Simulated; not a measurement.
# I2Mg2, PBE: a self-consistent calculation at fixed positions

Program: an electronic-structure code (development build), plane waves with its own PAW datasets. The cell is a known structure type with other elements put in, then strained and with its atoms displaced. It was generated, and needn't be a real material.

## Input

Lengths are in Å, energies in eV and positions fractional. Keys for the starting density, mixing and convergence are left out.

```yaml
crystal:
  lattice:
    - [5.322851, 0.08287, -0.188012]
    - [0.053432, 3.673895, -0.002533]
    - [-0.198225, -0.004142, 5.874764]
  atoms:
    - { symbol: I, position: [0.246049, 0.000439, 0.169923] }
    - { symbol: I, position: [0.750285, 0.010809, 0.821502] }
    - { symbol: Mg, position: [0.240302, 0.484016, 0.693767] }
    - { symbol: Mg, position: [0.748316, 0.486239, 0.308258] }
kpoints:
  mp_grid: { grid: [4, 5, 3], shift: [0.5, 0.5, 0.0] }
magnetization:
  spin_polarized: false
scf:
  occupations: { method: fermi_dirac }
  lower_state_search: "off"
hamiltonian:
  pseudopotentials: { kind: paw }
  xc: pbe
basis:
  ecutwfc: 420
```

## Result

- Free energy: -18873.7752 eV per cell, -4718.4438 eV per atom (its zero depends on the PAW datasets)
- Energy extrapolated to zero smearing: -18873.7366 eV per cell
- Valence electrons: 54
- k-points at the start of the run: 30
- Spin: not polarised

Electrons near each atom are the smooth valence density's integral over a sphere (radii in Å: I 1.40, Mg 1.40). The spheres may overlap, only waves up to 11 Å⁻¹ are summed, and the values aren't ionic charges.

| Atom | Electrons |
|---|---|
| I 1 | 15.09 |
| I 2 | 15.09 |
| Mg 3 | 8.69 |
| Mg 4 | 8.68 |

Long-wave Fourier components of the smooth valence density, as its integral over the cell times exp(-iG·r), in electrons:

| h k l | d, Å | Re | Im |
|---|---|---|---|
| 0 0 1 | 5.864 | 7.13 | 0.40 |
| 1 0 0 | 5.312 | 0.82 | 0.02 |
| 1 0 -1 | 4.079 | 7.51 | -0.98 |
| 1 0 1 | 3.808 | -7.04 | -0.40 |
| 0 1 0 | 3.673 | 8.34 | -2.26 |
| 0 1 1 | 3.113 | 15.3 | 0.35 |
| 0 1 -1 | 3.112 | 13.8 | -0.07 |
| 1 1 0 | 3.064 | 0.44 | -0.08 |
| 1 -1 0 | 2.979 | -0.69 | 0.00 |
| 0 0 2 | 2.932 | -21.9 | -0.49 |
| 1 1 -1 | 2.761 | 29.7 | 0.87 |
| 1 -1 -1 | 2.699 | 28.8 | -0.33 |
| 1 1 1 | 2.673 | -27.9 | -1.56 |
| 2 0 0 | 2.656 | -31.2 | -1.36 |

This state isn't known to be the ground state.
